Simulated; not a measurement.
# MnVY2O2Cl2, r2SCAN +U: a self-consistent calculation at fixed positions

Program: an electronic-structure code (development build), plane waves with its own PAW datasets. The cell is a stack of two films. It was generated, and needn't be a real material.

## Input

Lengths are in Å, energies in eV and positions fractional. Keys for the starting density, mixing and convergence are left out.

```yaml
crystal:
  lattice:
    - [3.407792, -0.10926, -0.05887]
    - [0.10926, -3.298689, -0.035031]
    - [-0.193013, 0.114854, 10.830008]
  atoms:
    - { symbol: Mn, position: [0.747653, 0.608818, 0.03707], spin: 4.5 }
    - { symbol: V, position: [0.266549, 0.080256, 0.123802], spin: 2.0 }
    - { symbol: "Y", position: [0.882224, 0.039376, 0.751584], spin: 0.0 }
    - { symbol: "Y", position: [0.380899, 0.410022, 0.468468], spin: 0.0 }
    - { symbol: O, position: [0.352628, 0.912683, 0.612009], spin: 0.0 }
    - { symbol: O, position: [0.876987, 0.551125, 0.600873], spin: 0.0 }
    - { symbol: Cl, position: [0.824304, 0.937142, 0.343506], spin: 0.0 }
    - { symbol: Cl, position: [0.410743, 0.510552, 0.903666], spin: 0.0 }
kpoints:
  mp_grid: { grid: [5, 6, 2], shift: [0.5, 0.5, 0.5] }
magnetization:
  spin_polarized: true
scf:
  occupations: { method: fermi_dirac, width: 0.0427 }
hamiltonian:
  pseudopotentials: { kind: paw }
  xc: r2scan
  hubbard:
    projectors: all-electron-ortho-atomic
    sites:
      - { species: Mn, l: d, u_eff: 2.0 }
      - { species: V, l: d, u_eff: 1.33 }
basis:
  ecutwfc: 500
```

## Result

- Free energy: -17847.2240 eV per cell, -2230.9030 eV per atom (its zero depends on the PAW datasets)
- Energy extrapolated to zero smearing: -17847.2188 eV per cell
- Valence electrons: 76
- k-points at the start of the run: 30
- Spin: collinear
- Total spin moment of the cell: about 0.0 μB

Electrons near each atom are the smooth valence density's integral over a sphere (radii in Å: Mn 1.40, V 1.40, Y 1.40, O 0.95, Cl 1.28). The spheres may overlap, only waves up to 11 Å⁻¹ are summed, and the values aren't ionic charges. The spin moments are the program's own, from other spheres that don't overlap.

| Atom | Electrons | Spin moment, μB |
|---|---|---|
| Mn 1 | 15.26 | 2.97 |
| V 2 | 12.14 | -2.60 |
| Y 3 | 9.04 | -0.02 |
| Y 4 | 9.15 | -0.01 |
| O 5 | 5.74 | 0.00 |
| O 6 | 5.74 | 0.00 |
| Cl 7 | 6.40 | -0.02 |
| Cl 8 | 6.88 | 0.01 |

Long-wave Fourier components of the smooth valence density, as its integral over the cell times exp(-iG·r), in electrons:

| h k l | d, Å | Re | Im |
|---|---|---|---|
| 0 0 1 | 10.823 | 5.59 | 1.67 |
| 0 0 2 | 5.412 | 13.8 | -14.4 |
| 0 0 3 | 3.608 | 4.27 | -11.8 |
| 1 0 0 | 3.401 | -2.13 | 3.15 |
| 0 1 0 | 3.293 | -0.67 | 3.82 |
| 1 0 -1 | 3.276 | 2.83 | 2.24 |
| 1 0 1 | 3.213 | -4.54 | 7.32 |
| 0 1 -1 | 3.168 | -0.47 | 4.97 |
| 0 1 1 | 3.133 | -4.31 | 0.84 |
| 1 0 -2 | 2.925 | -4.46 | 3.08 |
| 0 1 -2 | 2.838 | -20.5 | 9.69 |
| 1 0 2 | 2.836 | -12.1 | -1.02 |
| 0 1 2 | 2.789 | -15.7 | -0.28 |
| 0 0 4 | 2.706 | -6.14 | -8.98 |

This state isn't known to be the ground state.
